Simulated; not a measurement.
# Al2HgS4, r2SCAN: a self-consistent calculation at fixed positions

Program: an electronic-structure code (development build), plane waves with its own PAW datasets. The cell is a slab in vacuum. It was generated, and needn't be a real material.

## Input

Lengths are in Å, energies in eV and positions fractional. Keys for the starting density, mixing and convergence are left out.

```yaml
crystal:
  lattice:
    - [6.575943, 0.0, 0.0]
    - [-2.048622, 5.051249, 0.0]
    - [0.0, 0.0, 21.02003138]
  atoms:
    - { symbol: Al, position: [0.572483, 0.299302, 0.43174202] }
    - { symbol: Hg, position: [0.378154, 0.241155, 0.59562382] }
    - { symbol: S, position: [0.283178, 0.425129, 0.40437618] }
    - { symbol: S, position: [0.060182, 0.360553, 0.57019966] }
    - { symbol: S, position: [0.486074, 0.017678, 0.51026492] }
    - { symbol: S, position: [0.864466, 0.690734, 0.47153206] }
    - { symbol: Al, position: [0.174226, 0.626476, 0.48802448] }
kpoints:
  mp_grid: { grid: [3, 4, 1], shift: [0.5, 0.0, 0.0] }
magnetization:
  spin_polarized: false
scf:
  occupations: { method: cold, width: 0.0279 }
  lower_state_search: "off"
hamiltonian:
  pseudopotentials: { kind: paw }
  xc: r2scan
efield:
  axis: 3
  dipole_correction: true
  amplitude: -0.122
basis:
  ecutwfc: 500
```

## Result

- Free energy: -18534.3424 eV per cell, -2647.7632 eV per atom (its zero depends on the PAW datasets)
- Energy extrapolated to zero smearing: -18534.3424 eV per cell
- Valence electrons: 50
- k-points at the start of the run: 7
- Spin: not polarised

Electrons near each atom are the smooth valence density's integral over a sphere (radii in Å: Al 1.40, Hg 1.40, S 1.32). The spheres may overlap, only waves up to 11 Å⁻¹ are summed, and the values aren't ionic charges.

| Atom | Electrons |
|---|---|
| Al 1 | 2.03 |
| Hg 2 | 18.53 |
| S 3 | 5.32 |
| S 4 | 5.28 |
| S 5 | 5.48 |
| S 6 | 5.29 |
| Al 7 | 2.41 |

Long-wave Fourier components of the smooth valence density, as its integral over the cell times exp(-iG·r), in electrons:

| h k l | d, Å | Re | Im |
|---|---|---|---|
| 0 0 1 | 21.020 | -43.7 | 8.27 |
| 0 0 2 | 10.510 | 27.6 | -13.4 |
| 0 0 3 | 7.007 | -8.26 | 13.5 |
| 1 0 0 | 6.094 | -11.2 | -16.5 |
| 1 0 1 | 5.853 | 14.7 | 8.45 |
| 1 0 -1 | 5.853 | 3.49 | 18.1 |
| 1 0 2 | 5.272 | -13.2 | 2.80 |
| 1 0 -2 | 5.272 | 5.49 | -12.8 |
| 0 0 4 | 5.255 | -7.33 | -8.84 |
| 0 1 0 | 5.051 | -4.93 | -18.5 |
| 0 1 1 | 4.911 | 13.8 | 17.2 |
| 0 1 -1 | 4.911 | -6.10 | 12.4 |
| 1 -1 0 | 4.897 | 8.52 | -10.3 |
| 1 -1 1 | 4.769 | -0.25 | 12.1 |

This state isn't known to be the ground state.
